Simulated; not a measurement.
# Ir4Se8, a composed functional: a self-consistent calculation at fixed positions

Program: an electronic-structure code (development build), plane waves with its own PAW datasets. The cell is a known structure type with other elements put in, then strained and with its atoms displaced. It was generated, and needn't be a real material.

## Input

Lengths are in Å, energies in eV and positions fractional. Keys for the starting density, mixing and convergence are left out.

```yaml
crystal:
  lattice:
    - [6.018319, -0.105599, -0.013846]
    - [-0.105599, 5.664143, -0.017688]
    - [-0.013846, -0.017688, 5.980721]
  atoms:
    - { symbol: Ir, position: [0.996745, 0.006589, 0.000453] }
    - { symbol: Ir, position: [0.506956, 0.016664, 0.508817] }
    - { symbol: Ir, position: [0.504839, 0.489211, 0.999511] }
    - { symbol: Ir, position: [0.015319, 0.497725, 0.497322] }
    - { symbol: Se, position: [0.621974, 0.623849, 0.622553] }
    - { symbol: Se, position: [0.877364, 0.367709, 0.128258] }
    - { symbol: Se, position: [0.11432, 0.876257, 0.371528] }
    - { symbol: Se, position: [0.371761, 0.128113, 0.880527] }
    - { symbol: Se, position: [0.375558, 0.375562, 0.379568] }
    - { symbol: Se, position: [0.119423, 0.625827, 0.873827] }
    - { symbol: Se, position: [0.87182, 0.125795, 0.624838] }
    - { symbol: Se, position: [0.623541, 0.875796, 0.124353] }
kpoints:
  mp_grid: { grid: [3, 3, 3], shift: [0.0, 0.5, 0.0] }
magnetization:
  spin_polarized: false
scf:
  occupations: { method: fermi_dirac }
  lower_state_search: "off"
hamiltonian:
  pseudopotentials: { kind: paw }
  xc: { exchange: r2scan, correlation: pbe }
basis:
  ecutwfc: 500
```

## Result

- Free energy: -91610.0583 eV per cell, -7634.1715 eV per atom (its zero depends on the PAW datasets)
- Energy extrapolated to zero smearing: -91609.9226 eV per cell
- Valence electrons: 196
- k-points at the start of the run: 14
- Spin: not polarised

Electrons near each atom are the smooth valence density's integral over a sphere (radii in Å: Ir 1.40, Se 1.40). The spheres may overlap, only waves up to 11 Å⁻¹ are summed, and the values aren't ionic charges.

| Atom | Electrons |
|---|---|
| Ir 1 | 16.40 |
| Ir 2 | 16.32 |
| Ir 3 | 16.35 |
| Ir 4 | 16.39 |
| Se 5 | 15.31 |
| Se 6 | 15.46 |
| Se 7 | 15.41 |
| Se 8 | 15.53 |
| Se 9 | 15.48 |
| Se 10 | 15.34 |
| Se 11 | 15.50 |
| Se 12 | 15.38 |

Long-wave Fourier components of the smooth valence density, as its integral over the cell times exp(-iG·r), in electrons:

| h k l | d, Å | Re | Im |
|---|---|---|---|
| 1 0 0 | 6.015 | 0.79 | 0.64 |
| 0 0 1 | 5.981 | -0.08 | 0.04 |
| 0 1 0 | 5.661 | 0.25 | -4.08 |
| 1 0 -1 | 4.251 | -0.01 | 1.93 |
| 1 0 1 | 4.231 | 0.51 | -1.00 |
| 1 -1 0 | 4.199 | 0.98 | 0.62 |
| 0 1 -1 | 4.124 | 1.31 | 0.00 |
| 0 1 1 | 4.099 | 1.08 | -0.13 |
| 1 1 0 | 4.050 | 0.58 | 3.97 |
| 1 -1 1 | 3.439 | 11.6 | -1.97 |
| 1 -1 -1 | 3.435 | 10.9 | -0.71 |
| 1 1 -1 | 3.365 | 11.1 | -2.31 |
| 1 1 1 | 3.342 | 10.3 | -3.66 |
| 2 0 0 | 3.008 | 42.1 | -2.93 |

This state isn't known to be the ground state.
